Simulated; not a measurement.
# Ni2F2, a composed functional: a self-consistent calculation at fixed positions

Program: an electronic-structure code (development build), plane waves with its own PAW datasets. The cell is a known structure type with other elements put in, at an estimated volume. It was generated, and needn't be a real material.

## Input

Lengths are in Å, energies in eV and positions fractional. Keys for the starting density, mixing and convergence are left out.

```yaml
crystal:
  lattice:
    - [2.37897482, 1.76957616, 0.0]
    - [2.37897482, -1.76957616, 0.0]
    - [0.77809465, 0.0, -5.14606209]
  atoms:
    - { symbol: Ni, position: [0.5, 0.0, 0.0], spin: 2.0 }
    - { symbol: Ni, position: [0.0, 0.5, 0.5], spin: -2.0 }
    - { symbol: F, position: [0.4523, 0.5477, 0.75] }
    - { symbol: F, position: [0.5477, 0.4523, 0.25] }
kpoints:
  mp_grid: { grid: [6, 6, 4], shift: [0, 0, 0] }
magnetization:
  spin_polarized: true
scf:
  occupations: { method: fermi_dirac }
hamiltonian:
  pseudopotentials: { kind: paw }
  xc:
    exchange: pbe
    correlation: pbe
    exx: [{ coeff: 0.315, omega: 0.455 }, { coeff: 0.135 }]
basis:
  ecutwfc: 420
```

## Result

- Free energy: -13290.9889 eV per cell, -3322.7472 eV per atom (its zero depends on the PAW datasets)
- Energy extrapolated to zero smearing: -13290.9889 eV per cell
- Valence electrons: 50
- k-points at the start of the run: 76
- Spin: collinear
- Total spin moment of the cell: about 0.0 μB

Electrons near each atom are the smooth valence density's integral over a sphere (radii in Å: Ni 1.38, F 0.96). The spheres may overlap, only waves up to 11 Å⁻¹ are summed, and the values aren't ionic charges. The spin moments are the program's own, from other spheres that don't overlap.

| Atom | Electrons | Spin moment, μB |
|---|---|---|
| Ni 1 | 17.77 | 0.98 |
| Ni 2 | 17.77 | -0.98 |
| F 3 | 6.83 | 0.00 |
| F 4 | 6.83 | 0.00 |

Long-wave Fourier components of the smooth valence density, as its integral over the cell times exp(-iG·r), in electrons:

| h k l | d, Å | Re | Im |
|---|---|---|---|
| 0 1 0 | 2.828 | -9.86 | 0.00 |
| 1 0 0 | 2.828 | -9.86 | 0.00 |
| 0 1 1 | 2.578 | 22.3 | 0.00 |
| 1 0 1 | 2.578 | -22.3 | 0.00 |
| 0 0 2 | 2.573 | 15.4 | 0.00 |
| 0 1 -1 | 2.390 | 26.9 | 0.00 |
| 1 0 -1 | 2.390 | -26.9 | 0.00 |
| 1 1 0 | 2.352 | -14.6 | 0.00 |
| 0 1 2 | 1.995 | 7.69 | 0.00 |
| 1 0 2 | 1.995 | 7.69 | 0.00 |
| 1 1 2 | 1.882 | -27.9 | 0.00 |
| 0 1 -2 | 1.823 | 7.05 | 0.00 |
| 1 0 -2 | 1.823 | 7.05 | 0.00 |
| 1 -1 0 | 1.770 | -13.3 | 0.00 |

This state isn't known to be the ground state.
